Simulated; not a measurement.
# MgK2H4, a composed functional: a self-consistent calculation at fixed positions

Program: an electronic-structure code (development build), plane waves with its own PAW datasets. The cell is strained, with displaced atoms. It was generated, and needn't be a real material.

## Input

Lengths are in Å, energies in eV and positions fractional. Keys for the starting density, mixing and convergence are left out.

```yaml
crystal:
  lattice:
    - [0.003135, 4.032725, 0.011856]
    - [4.033057, 0.003135, 0.006412]
    - [2.0073, 1.997966, -6.77993]
  atoms:
    - { symbol: Mg, position: [0.988808, 0.996566, 0.006634] }
    - { symbol: K, position: [0.350415, 0.309881, 0.302607] }
    - { symbol: K, position: [0.660197, 0.634155, 0.692412] }
    - { symbol: H, position: [0.144813, 0.157002, 0.688863] }
    - { symbol: H, position: [0.857756, 0.837866, 0.286835] }
    - { symbol: H, position: [0.506933, 0.011089, 0.990725] }
    - { symbol: H, position: [0.969522, 0.513735, 0.989668] }
kpoints:
  mp_grid: { grid: [5, 5, 3], shift: [0.0, 0.0, 0.0] }
magnetization:
  spin_polarized: false
scf:
  occupations: { method: fermi_dirac }
  lower_state_search: "off"
hamiltonian:
  pseudopotentials: { kind: paw }
  xc: { exchange: pbe, correlation: none }
basis:
  ecutwfc: 420
```

## Result

- Free energy: -5008.7149 eV per cell, -715.5307 eV per atom (its zero depends on the PAW datasets)
- Energy extrapolated to zero smearing: -5008.7149 eV per cell
- Valence electrons: 32
- k-points at the start of the run: 38
- Spin: not polarised

Electrons near each atom are the smooth valence density's integral over a sphere (radii in Å: Mg 1.40, K 1.40, H 0.66). The spheres may overlap, only waves up to 11 Å⁻¹ are summed, and the values aren't ionic charges.

| Atom | Electrons |
|---|---|
| Mg 1 | 8.97 |
| K 2 | 7.84 |
| K 3 | 7.84 |
| H 4 | 0.65 |
| H 5 | 0.67 |
| H 6 | 0.68 |
| H 7 | 0.68 |

Long-wave Fourier components of the smooth valence density, as its integral over the cell times exp(-iG·r), in electrons:

| h k l | d, Å | Re | Im |
|---|---|---|---|
| 0 0 1 | 6.789 | 5.27 | -0.35 |
| 1 0 0 | 3.872 | 2.11 | 0.99 |
| 0 1 0 | 3.869 | 2.55 | -0.92 |
| 0 1 1 | 3.863 | 1.58 | -1.48 |
| 1 0 1 | 3.860 | 1.70 | 0.66 |
| 0 0 2 | 3.394 | -0.94 | -0.94 |
| 1 0 -1 | 3.020 | 15.2 | 0.66 |
| 0 1 -1 | 3.016 | 15.2 | 2.17 |
| 0 1 2 | 3.006 | 14.9 | 1.26 |
| 1 0 2 | 3.002 | 15.1 | -0.15 |
| 1 1 1 | 2.854 | 16.4 | 1.91 |
| 1 -1 0 | 2.849 | 16.4 | -1.94 |
| 1 1 0 | 2.637 | 1.02 | 0.12 |
| 1 -1 -1 | 2.629 | 2.25 | 1.10 |

This state isn't known to be the ground state.
